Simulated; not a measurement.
# Rh2Au2P2Se6, a composed functional: a self-consistent calculation at fixed positions

Program: an electronic-structure code (development build), plane waves with its own PAW datasets. The cell is a known structure type with other elements put in, at an estimated volume. It was generated, and needn't be a real material.

## Input

Lengths are in Å, energies in eV and positions fractional. Keys for the starting density, mixing and convergence are left out.

```yaml
crystal:
  lattice:
    - [5.93357, 3.474582, 0.0]
    - [5.93357, -3.474582, 0.0]
    - [-1.87765, -3.474582, -6.97493]
  atoms:
    - { symbol: Rh, position: [0.0527, 0.28499, 0.76771] }
    - { symbol: Rh, position: [0.9473, 0.71501, 0.23229] }
    - { symbol: Au, position: [0.2386, 0.7614, 0.0] }
    - { symbol: Au, position: [0.7614, 0.2386, 0.0] }
    - { symbol: P, position: [0.3787, 0.0303, 0.3484] }
    - { symbol: P, position: [0.6213, 0.9697, 0.6516] }
    - { symbol: Se, position: [0.42261, 0.2355, 0.18711] }
    - { symbol: Se, position: [0.57739, 0.7645, 0.81289] }
    - { symbol: Se, position: [0.99352, 0.80697, 0.67271] }
    - { symbol: Se, position: [0.52032, 0.67919, 0.32729] }
    - { symbol: Se, position: [0.00648, 0.19303, 0.32729] }
    - { symbol: Se, position: [0.47968, 0.32081, 0.67271] }
kpoints:
  mp_grid: { grid: [4, 3, 3], shift: [0.5, 0.5, 0.0] }
magnetization:
  spin_polarized: false
scf:
  occupations: { method: fermi_dirac }
  lower_state_search: "off"
hamiltonian:
  pseudopotentials: { kind: paw }
  xc: { exchange: r2scan, correlation: pbesol }
basis:
  ecutwfc: 500
```

## Result

- Free energy: -73622.2190 eV per cell, -6135.1849 eV per atom (its zero depends on the PAW datasets)
- Energy extrapolated to zero smearing: -73621.9580 eV per cell
- Valence electrons: 178
- k-points at the start of the run: 18
- Spin: not polarised

Electrons near each atom are the smooth valence density's integral over a sphere (radii in Å: Rh 1.40, Au 1.40, P 1.39, Se 1.40). The spheres may overlap, only waves up to 11 Å⁻¹ are summed, and the values aren't ionic charges.

| Atom | Electrons |
|---|---|
| Rh 1 | 15.62 |
| Rh 2 | 15.62 |
| Au 3 | 17.96 |
| Au 4 | 17.96 |
| P 5 | 5.39 |
| P 6 | 5.39 |
| Se 7 | 15.11 |
| Se 8 | 15.11 |
| Se 9 | 15.27 |
| Se 10 | 15.27 |
| Se 11 | 15.27 |
| Se 12 | 15.27 |

Long-wave Fourier components of the smooth valence density, as its integral over the cell times exp(-iG·r), in electrons:

| h k l | d, Å | Re | Im |
|---|---|---|---|
| 0 0 1 | 6.975 | 17.1 | 0.00 |
| 0 1 0 | 5.753 | 3.43 | 0.00 |
| 1 0 -1 | 5.753 | 3.43 | 0.00 |
| 1 1 0 | 5.730 | 13.4 | 0.00 |
| 0 1 1 | 5.219 | 0.32 | 0.00 |
| 1 0 0 | 5.219 | 0.32 | 0.00 |
| 1 1 -1 | 5.129 | 23.2 | 0.00 |
| 1 1 1 | 3.952 | 13.4 | 0.00 |
| 0 1 -1 | 3.928 | 0.04 | 0.00 |
| 1 0 -2 | 3.928 | 0.04 | 0.00 |
| 0 0 2 | 3.487 | -41.7 | 0.00 |
| 1 -1 -1 | 3.475 | -21.5 | 0.00 |
| 0 1 2 | 3.444 | -4.99 | 0.00 |
| 1 0 1 | 3.444 | -4.99 | 0.00 |

This state isn't known to be the ground state.
